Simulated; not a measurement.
# Mo4As4, PBE: a self-consistent calculation at fixed positions

Program: an electronic-structure code (development build), plane waves with its own PAW datasets. The cell is a known structure type with other elements put in, then strained and with its atoms displaced. It was generated, and needn't be a real material.

## Input

Lengths are in Å, energies in eV and positions fractional. Keys for the starting density, mixing and convergence are left out.

```yaml
crystal:
  lattice:
    - [6.631377, -0.111655, -0.11966]
    - [-0.103024, 6.005787, -0.044546]
    - [-0.067042, -0.027049, 3.612926]
  atoms:
    - { symbol: Mo, position: [0.195561, 0.008705, 0.22841] }
    - { symbol: Mo, position: [0.813046, 0.984162, 0.770065] }
    - { symbol: Mo, position: [0.688011, 0.50617, 0.732963] }
    - { symbol: Mo, position: [0.304023, 0.519049, 0.242299] }
    - { symbol: As, position: [0.576137, 0.188189, 0.279762] }
    - { symbol: As, position: [0.436492, 0.785319, 0.768697] }
    - { symbol: As, position: [0.059652, 0.282529, 0.735425] }
    - { symbol: As, position: [0.915067, 0.708704, 0.255011] }
kpoints:
  mp_grid: { grid: [3, 3, 5], shift: [0.0, 0.5, 0.0] }
magnetization:
  spin_polarized: false
scf:
  occupations: { method: fermi_dirac }
  lower_state_search: "off"
hamiltonian:
  pseudopotentials: { kind: paw }
  xc: pbe
basis:
  ecutwfc: 420
```

## Result

- Free energy: -39249.2243 eV per cell, -4906.1530 eV per atom (its zero depends on the PAW datasets)
- Energy extrapolated to zero smearing: -39249.1104 eV per cell
- Valence electrons: 116
- k-points at the start of the run: 23
- Spin: not polarised

Electrons near each atom are the smooth valence density's integral over a sphere (radii in Å: Mo 1.40, As 1.40). The spheres may overlap, only waves up to 11 Å⁻¹ are summed, and the values aren't ionic charges.

| Atom | Electrons |
|---|---|
| Mo 1 | 12.58 |
| Mo 2 | 12.75 |
| Mo 3 | 12.66 |
| Mo 4 | 12.54 |
| As 5 | 14.22 |
| As 6 | 14.44 |
| As 7 | 14.35 |
| As 8 | 14.40 |

Long-wave Fourier components of the smooth valence density, as its integral over the cell times exp(-iG·r), in electrons:

| h k l | d, Å | Re | Im |
|---|---|---|---|
| 1 0 0 | 6.625 | -0.13 | 2.46 |
| 0 1 0 | 6.003 | 1.88 | 2.91 |
| 1 -1 0 | 4.527 | 4.72 | 2.58 |
| 1 1 0 | 4.374 | 2.08 | -1.98 |
| 0 0 1 | 3.611 | -0.28 | 0.09 |
| 2 0 0 | 3.312 | 1.52 | 1.07 |
| 1 0 -1 | 3.221 | 13.1 | -2.79 |
| 1 0 1 | 3.122 | -11.7 | -2.16 |
| 0 1 -1 | 3.116 | 2.35 | 4.66 |
| 0 1 1 | 3.073 | 2.45 | 2.54 |
| 0 2 0 | 3.001 | -4.03 | -5.53 |
| 2 -1 0 | 2.943 | 31.6 | 0.97 |
| 2 1 0 | 2.859 | -28.8 | -3.25 |
| 1 -1 -1 | 2.841 | 33.1 | -0.32 |

This state isn't known to be the ground state.
